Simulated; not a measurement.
# Zn2H2CaP2, LDA with spin-orbit coupling: a self-consistent calculation at fixed positions

Program: an electronic-structure code (development build), plane waves with its own PAW datasets. The cell is a known structure type with other elements put in, at an estimated volume, with no exact symmetry. It was generated, and needn't be a real material.

## Input

Lengths are in Å, energies in eV and positions fractional. Keys for the starting density, mixing and convergence are left out.

```yaml
crystal:
  lattice:
    - [2.53476001, 4.44048262, 0.03442728]
    - [-2.62944221, 4.49514738, 0.02999278]
    - [0.00656658, 0.05507078, 7.79818093]
  atoms:
    - { symbol: Zn, position: [0.674312, 0.657179, 0.699607] }
    - { symbol: Zn, position: [0.338019, 0.329045, 0.296845] }
    - { symbol: H, position: [0.666633, 0.66322, 0.447808] }
    - { symbol: H, position: [0.335968, 0.327352, 0.553093] }
    - { symbol: Ca, position: [0.992559, 0.002414, 0.997595] }
    - { symbol: P, position: [0.672393, 0.66772, 0.251607] }
    - { symbol: P, position: [0.33194, 0.330631, 0.750768] }
kpoints:
  mp_grid: { grid: [4, 4, 3], shift: [0.5, 0.0, 0.5] }
magnetization:
  noncollinear: true
  spin_orbit: true
scf:
  occupations: { method: fermi_dirac }
hamiltonian:
  pseudopotentials: { kind: paw_fr }
  xc: lda
basis:
  ecutwfc: 420
```

## Result

- Free energy: -9745.8794 eV per cell, -1392.2685 eV per atom (its zero depends on the PAW datasets)
- Energy extrapolated to zero smearing: -9745.8142 eV per cell
- Valence electrons: 46
- k-points at the start of the run: 24
- Spin: spinor wavefunctions, with every site's spin moment under 0.01 μB

Electrons near each atom are the smooth valence density's integral over a sphere (radii in Å: Zn 1.40, H 0.66, Ca 1.40, P 1.39). The spheres may overlap, only waves up to 11 Å⁻¹ are summed, and the values aren't ionic charges.

| Atom | Electrons |
|---|---|
| Zn 1 | 10.90 |
| Zn 2 | 10.89 |
| H 3 | 0.66 |
| H 4 | 0.65 |
| Ca 5 | 8.21 |
| P 6 | 4.23 |
| P 7 | 4.23 |

Long-wave Fourier components of the smooth valence density, as its integral over the cell times exp(-iG·r), in electrons:

| h k l | d, Å | Re | Im |
|---|---|---|---|
| 0 0 1 | 7.798 | 0.19 | 0.06 |
| 0 1 0 | 4.512 | -7.01 | -0.59 |
| 1 1 0 | 4.467 | -6.87 | 0.20 |
| 1 0 0 | 4.430 | -6.52 | 0.76 |
| 0 1 1 | 3.915 | -0.12 | -0.68 |
| 1 1 1 | 3.900 | 20.8 | 0.68 |
| 0 0 2 | 3.899 | -13.4 | -0.07 |
| 0 1 -1 | 3.896 | 20.5 | 0.34 |
| 1 0 1 | 3.866 | -0.51 | 0.65 |
| 1 1 -1 | 3.852 | -0.69 | 0.22 |
| 1 0 -1 | 3.837 | 20.5 | -0.68 |
| 1 1 2 | 2.958 | 5.86 | 0.25 |
| 0 1 2 | 2.958 | 21.3 | 1.05 |
| 0 1 -2 | 2.942 | 6.07 | -0.24 |

This state isn't known to be the ground state.
